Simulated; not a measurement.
# AgBiLi2N, a composed functional: a self-consistent calculation at fixed positions

Program: an electronic-structure code (development build), plane waves with its own PAW datasets. The cell is a crystal's, with a point defect. It was generated, and needn't be a real material.

## Input

Lengths are in Å, energies in eV and positions fractional. Keys for the starting density, mixing and convergence are left out.

```yaml
crystal:
  lattice:
    - [0.02843, 3.573773, 3.533955]
    - [3.498984, 0.024076, 3.538309]
    - [3.450341, 3.529483, 0.07272]
  atoms:
    - { symbol: Ag, position: [0.741115, 0.773723, 0.685254] }
    - { symbol: Bi, position: [0.00272, 0.044557, 0.005457] }
    - { symbol: Li, position: [0.508862, 0.500749, 0.501901] }
    - { symbol: Li, position: [0.25667, 0.256136, 0.243614] }
    - { symbol: "N", position: [0.594908, 0.931878, 0.163924] }
kpoints:
  mp_grid: { grid: [3, 3, 3], shift: [0, 0, 0] }
magnetization:
  spin_polarized: false
scf:
  occupations: { method: fermi_dirac }
hamiltonian:
  pseudopotentials: { kind: paw }
  xc:
    exchange: pbe
    correlation: pbe
    exx: [{ coeff: 0.227, omega: 1.057 }, { coeff: 0.096 }]
basis:
  ecutwfc: 420
```

## Result

The hybrid ran on the mesh above. Its free energy and density were then corrected to a 5×5×5 mesh, by adding the change that a PBE run showed between the two meshes.

- Free energy: -20783.1975 eV per cell, -4156.6395 eV per atom (its zero depends on the PAW datasets)
- Valence electrons: 45
- k-points at the start of the run: 14
- Spin: not polarised

Electrons near each atom are the smooth valence density's integral over a sphere (radii in Å: Ag 1.40, Bi 1.40, Li 1.40, N 1.02). The spheres may overlap, only waves up to 11 Å⁻¹ are summed, and the values aren't ionic charges.

| Atom | Electrons |
|---|---|
| Ag 1 | 18.06 |
| Bi 2 | 13.03 |
| Li 3 | 2.73 |
| Li 4 | 3.56 |
| N 5 | 4.80 |

Long-wave Fourier components of the smooth valence density, as its integral over the cell times exp(-iG·r), in electrons:

| h k l | d, Å | Re | Im |
|---|---|---|---|
| 1 1 1 | 4.089 | 10.8 | -11.5 |
| 0 1 0 | 4.053 | 13.7 | 11.7 |
| 1 0 0 | 4.044 | 3.68 | 15.1 |
| 0 0 1 | 3.977 | 4.27 | 7.59 |
| 1 0 1 | 3.539 | -3.20 | -2.94 |
| 1 1 0 | 3.499 | -9.03 | -0.88 |
| 0 1 1 | 3.460 | -1.66 | -8.65 |
| 2 1 1 | 2.513 | 18.9 | -1.68 |
| 1 2 1 | 2.488 | 17.0 | -0.11 |
| 1 -1 0 | 2.482 | 18.4 | 5.99 |
| 1 1 2 | 2.466 | 18.9 | 7.08 |
| 0 1 -1 | 2.464 | 18.6 | -4.54 |
| 1 0 -1 | 2.433 | 16.7 | -5.05 |
| 2 1 2 | 2.140 | -5.71 | 2.56 |

This state isn't known to be the ground state.
